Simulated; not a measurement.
# Tl2F5ClNaMo, a composed functional: a self-consistent calculation at fixed positions

Program: an electronic-structure code (development build), plane waves with its own PAW datasets. The cell is a crystal's, with a point defect. It was generated, and needn't be a real material.

## Input

Lengths are in Å, energies in eV and positions fractional. Keys for the starting density, mixing and convergence are left out.

```yaml
crystal:
  lattice:
    - [-0.046932, 4.574224, 4.580386]
    - [4.434537, 0.032394, 4.50106]
    - [4.476685, 4.537045, -0.009754]
  atoms:
    - { symbol: Tl, position: [0.253371, 0.253151, 0.259588] }
    - { symbol: Tl, position: [0.744133, 0.758722, 0.757876] }
    - { symbol: F, position: [0.743195, 0.229158, 0.241808] }
    - { symbol: Cl, position: [0.228242, 0.774925, 0.227979] }
    - { symbol: F, position: [0.223044, 0.78212, 0.769621] }
    - { symbol: F, position: [0.758993, 0.237681, 0.760236] }
    - { symbol: F, position: [0.222021, 0.228859, 0.773294] }
    - { symbol: F, position: [0.757894, 0.776828, 0.238339] }
    - { symbol: Na, position: [0.49633, 0.503567, 0.495342] }
    - { symbol: Mo, position: [0.008453, 0.002196, 0.99057] }
kpoints:
  mp_grid: { grid: [4, 4, 4], shift: [0.5, 0.5, 0.5] }
magnetization:
  spin_polarized: false
scf:
  occupations: { method: methfessel_paxton, width: 0.011 }
  lower_state_search: "off"
hamiltonian:
  pseudopotentials: { kind: paw }
  xc: { exchange: rpw86, correlation: lyp }
basis:
  ecutwfc: 420
```

## Result

- Free energy: -34697.9749 eV per cell, -3469.7975 eV per atom (its zero depends on the PAW datasets)
- Energy extrapolated to zero smearing: -34697.9749 eV per cell
- Valence electrons: 91
- k-points at the start of the run: 32
- Spin: not polarised

Electrons near each atom are the smooth valence density's integral over a sphere (radii in Å: Tl 1.40, F 0.96, Cl 1.28, Na 1.40, Mo 1.40). The spheres may overlap, only waves up to 11 Å⁻¹ are summed, and the values aren't ionic charges.

| Atom | Electrons |
|---|---|
| Tl 1 | 11.08 |
| Tl 2 | 11.08 |
| F 3 | 6.67 |
| Cl 4 | 6.55 |
| F 5 | 6.71 |
| F 6 | 6.66 |
| F 7 | 6.70 |
| F 8 | 6.66 |
| Na 9 | 8.35 |
| Mo 10 | 12.95 |

Long-wave Fourier components of the smooth valence density, as its integral over the cell times exp(-iG·r), in electrons:

| h k l | d, Å | Re | Im |
|---|---|---|---|
| 1 0 0 | 5.283 | 6.00 | 0.47 |
| 0 0 1 | 5.226 | 6.78 | 1.24 |
| 1 1 1 | 5.210 | 8.89 | 0.76 |
| 0 1 0 | 5.161 | 8.94 | -1.13 |
| 1 1 0 | 4.545 | 10.9 | 0.24 |
| 1 0 1 | 4.539 | 13.0 | 1.88 |
| 0 1 1 | 4.478 | 11.1 | 2.41 |
| 2 1 1 | 3.236 | 20.5 | -0.95 |
| 1 0 -1 | 3.222 | 17.1 | -2.72 |
| 1 -1 0 | 3.189 | 20.5 | -0.42 |
| 0 1 -1 | 3.187 | 20.5 | -0.49 |
| 1 1 2 | 3.187 | 20.4 | -1.95 |
| 1 2 1 | 3.159 | 17.3 | -1.72 |
| 2 1 0 | 2.763 | -2.56 | 0.62 |

This state isn't known to be the ground state.
